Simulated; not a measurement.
# Sc3SnSi, r2SCAN: a self-consistent calculation at fixed positions

Program: an electronic-structure code (development build), plane waves with its own PAW datasets. The cell is a known structure type with other elements put in, at an estimated volume, with no exact symmetry. It was generated, and needn't be a real material.

## Input

Lengths are in Å, energies in eV and positions fractional. Keys for the starting density, mixing and convergence are left out.

```yaml
crystal:
  lattice:
    - [4.66756002, -0.00385764, 0.00824754]
    - [-0.00385764, 4.56734529, -0.04419158]
    - [0.00824754, -0.04419158, 4.78200895]
  atoms:
    - { symbol: Sc, position: [0.015221, 0.496718, 0.501873] }
    - { symbol: Sc, position: [0.495291, 0.0009, 0.51808] }
    - { symbol: Sc, position: [0.504151, 0.502714, 0.012248] }
    - { symbol: Sn, position: [0.98424, 0.992919, 0.00488] }
    - { symbol: Si, position: [0.497954, 0.497431, 0.50384] }
kpoints:
  mp_grid: { grid: [4, 4, 4], shift: [0.5, 0.0, 0.5] }
magnetization:
  spin_polarized: false
scf:
  occupations: { method: cold, width: 0.0418 }
  lower_state_search: "off"
hamiltonian:
  pseudopotentials: { kind: paw }
  xc: r2scan
basis:
  ecutwfc: 500
```

## Result

- Free energy: -13100.6738 eV per cell, -2620.1348 eV per atom (its zero depends on the PAW datasets)
- Energy extrapolated to zero smearing: -13100.6728 eV per cell
- Valence electrons: 51
- k-points at the start of the run: 32
- Spin: not polarised

Electrons near each atom are the smooth valence density's integral over a sphere (radii in Å: Sc 1.40, Sn 1.40, Si 1.40). The spheres may overlap, only waves up to 11 Å⁻¹ are summed, and the values aren't ionic charges.

| Atom | Electrons |
|---|---|
| Sc 1 | 9.82 |
| Sc 2 | 9.89 |
| Sc 3 | 9.74 |
| Sn 4 | 12.28 |
| Si 5 | 4.42 |

Long-wave Fourier components of the smooth valence density, as its integral over the cell times exp(-iG·r), in electrons:

| h k l | d, Å | Re | Im |
|---|---|---|---|
| 0 0 1 | 4.781 | -0.12 | 0.14 |
| 1 0 0 | 4.668 | -0.21 | 0.20 |
| 0 1 0 | 4.567 | -0.12 | 0.36 |
| 1 0 1 | 3.346 | 3.81 | 1.48 |
| 1 0 -1 | 3.334 | 3.65 | 2.45 |
| 0 1 -1 | 3.334 | 3.74 | -0.19 |
| 0 1 1 | 3.272 | 3.70 | 1.62 |
| 1 -1 0 | 3.267 | 3.62 | 0.97 |
| 1 1 0 | 3.262 | 3.49 | 1.37 |
| 1 -1 1 | 2.718 | 23.8 | -1.51 |
| 1 1 -1 | 2.708 | 23.7 | 1.84 |
| 1 1 1 | 2.681 | 23.5 | -0.89 |
| 1 -1 -1 | 2.678 | 23.5 | 1.24 |
| 0 0 2 | 2.391 | 21.9 | -2.43 |

This state isn't known to be the ground state.
